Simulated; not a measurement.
# Ba4Te4, r2SCAN: a self-consistent calculation at fixed positions

Program: an electronic-structure code (development build), plane waves with its own PAW datasets. The cell is strained, with displaced atoms. It was generated, and needn't be a real material.

## Input

Lengths are in Å, energies in eV and positions fractional. Keys for the starting density, mixing and convergence are left out.

```yaml
crystal:
  lattice:
    - [-3.524456, 7.074335, 3.656368]
    - [3.43233, -3.464591, 7.075459]
    - [3.465657, 3.505798, 0.00394]
  atoms:
    - { symbol: Ba, position: [0.993648, 0.998462, 0.935318] }
    - { symbol: Ba, position: [0.997624, 0.541708, 0.504755] }
    - { symbol: Ba, position: [0.54885, 0.744143, 0.723844] }
    - { symbol: Ba, position: [0.494367, 0.181494, 0.29177] }
    - { symbol: Te, position: [0.225025, 0.31044, 0.895582] }
    - { symbol: Te, position: [0.257507, 0.906143, 0.376378] }
    - { symbol: Te, position: [0.769345, 0.100522, 0.651484] }
    - { symbol: Te, position: [0.753386, 0.639701, 0.054842] }
kpoints:
  mp_grid: { grid: [3, 2, 4], shift: [0.5, 0.0, 0.5] }
magnetization:
  spin_polarized: false
scf:
  occupations: { method: fermi_dirac }
  lower_state_search: "off"
hamiltonian:
  pseudopotentials: { kind: paw }
  xc: r2scan
basis:
  ecutwfc: 500
```

## Result

- Free energy: -51850.8889 eV per cell, -6481.3611 eV per atom (its zero depends on the PAW datasets)
- Energy extrapolated to zero smearing: -51850.8889 eV per cell
- Valence electrons: 104
- k-points at the start of the run: 12
- Spin: not polarised

Electrons near each atom are the smooth valence density's integral over a sphere (radii in Å: Ba 1.40, Te 1.40). The spheres may overlap, only waves up to 11 Å⁻¹ are summed, and the values aren't ionic charges.

| Atom | Electrons |
|---|---|
| Ba 1 | 7.46 |
| Ba 2 | 7.33 |
| Ba 3 | 7.38 |
| Ba 4 | 7.41 |
| Te 5 | 14.19 |
| Te 6 | 14.30 |
| Te 7 | 14.29 |
| Te 8 | 14.33 |

Long-wave Fourier components of the smooth valence density, as its integral over the cell times exp(-iG·r), in electrons:

| h k l | d, Å | Re | Im |
|---|---|---|---|
| 0 1 0 | 8.498 | 13.0 | 0.00 |
| 1 0 0 | 8.233 | 4.15 | 2.66 |
| 1 -1 0 | 6.407 | 7.59 | -2.68 |
| 1 1 0 | 5.518 | -12.3 | -5.60 |
| 1 0 1 | 4.736 | -5.95 | 9.30 |
| 0 0 1 | 4.709 | 2.68 | 7.68 |
| 0 2 0 | 4.249 | -1.53 | -11.1 |
| 1 -1 1 | 4.221 | 4.13 | 9.74 |
| 0 1 1 | 4.189 | -3.66 | -1.33 |
| 2 0 0 | 4.116 | -26.5 | -1.28 |
| 1 1 1 | 4.058 | -25.0 | -2.87 |
| 0 1 -1 | 4.053 | -24.0 | -2.10 |
| 1 -2 0 | 4.027 | -24.8 | 3.17 |
| 2 -1 0 | 3.941 | -5.54 | 2.26 |

This state isn't known to be the ground state.
